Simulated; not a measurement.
# K2Er2S4, PBE: a self-consistent calculation at fixed positions

Program: an electronic-structure code (development build), plane waves with its own PAW datasets. The cell is a known structure type with other elements put in, at an estimated volume. It was generated, and needn't be a real material.

## Input

Lengths are in Å, energies in eV and positions fractional. Keys for the starting density, mixing and convergence are left out.

```yaml
crystal:
  lattice:
    - [1.93953049, 3.35936775, 0.0]
    - [5.81858946, -3.35936775, 0.0]
    - [0.0, -2.23957517, 7.36973539]
  atoms:
    - { symbol: K, position: [0.0, 0.0, 0.0] }
    - { symbol: K, position: [0.5, 0.5, 0.0] }
    - { symbol: Er, position: [0.25, 0.25, 0.5], spin: 3.0 }
    - { symbol: Er, position: [0.75, 0.75, 0.5], spin: -3.0 }
    - { symbol: S, position: [0.346695, 0.884435, 0.69339] }
    - { symbol: S, position: [0.846695, 0.384435, 0.69339] }
    - { symbol: S, position: [0.153305, 0.615565, 0.30661] }
    - { symbol: S, position: [0.653305, 0.115565, 0.30661] }
kpoints:
  mp_grid: { grid: [5, 3, 3], shift: [0.0, 0.5, 0.5] }
magnetization:
  spin_polarized: true
scf:
  occupations: { method: fermi_dirac }
hamiltonian:
  pseudopotentials: { kind: paw }
  xc: pbe
basis:
  ecutwfc: 420
```

## Result

- Free energy: -30872.1578 eV per cell, -3859.0197 eV per atom (its zero depends on the PAW datasets)
- Energy extrapolated to zero smearing: -30872.1248 eV per cell
- Valence electrons: 86
- k-points at the start of the run: 23
- Spin: collinear
- Total spin moment of the cell: about 0.0 μB

Electrons near each atom are the smooth valence density's integral over a sphere (radii in Å: K 1.40, Er 1.40, S 1.32). The spheres may overlap, only waves up to 11 Å⁻¹ are summed, and the values aren't ionic charges. The spin moments are the program's own, from other spheres that don't overlap.

| Atom | Electrons | Spin moment, μB |
|---|---|---|
| K 1 | 7.87 | 0.00 |
| K 2 | 7.87 | 0.00 |
| Er 3 | 19.99 | 2.79 |
| Er 4 | 19.99 | -2.79 |
| S 5 | 5.45 | -0.02 |
| S 6 | 5.45 | 0.02 |
| S 7 | 5.45 | -0.02 |
| S 8 | 5.45 | 0.02 |

Long-wave Fourier components of the smooth valence density, as its integral over the cell times exp(-iG·r), in electrons:

| h k l | d, Å | Re | Im |
|---|---|---|---|
| 0 0 1 | 7.370 | -31.9 | 0.00 |
| 0 0 2 | 3.685 | 33.2 | 0.00 |
| 1 -1 -1 | 3.321 | -18.1 | 0.00 |
| 1 1 0 | 3.321 | -18.1 | 0.00 |
| 0 2 0 | 3.321 | -18.1 | 0.00 |
| 1 -1 0 | 3.214 | 29.1 | 0.00 |
| 1 1 -1 | 3.214 | 29.1 | 0.00 |
| 0 2 1 | 3.214 | 29.1 | 0.00 |
| 1 -1 -2 | 2.871 | 46.6 | 0.00 |
| 1 1 1 | 2.871 | 46.6 | 0.00 |
| 0 2 -1 | 2.871 | 46.6 | 0.00 |
| 1 1 -2 | 2.675 | -12.8 | 0.00 |
| 1 -1 1 | 2.675 | -12.8 | 0.00 |
| 0 2 2 | 2.675 | -12.8 | 0.00 |

This state isn't known to be the ground state. An open f shell has many self-consistent states, and a run often ends in a higher one.
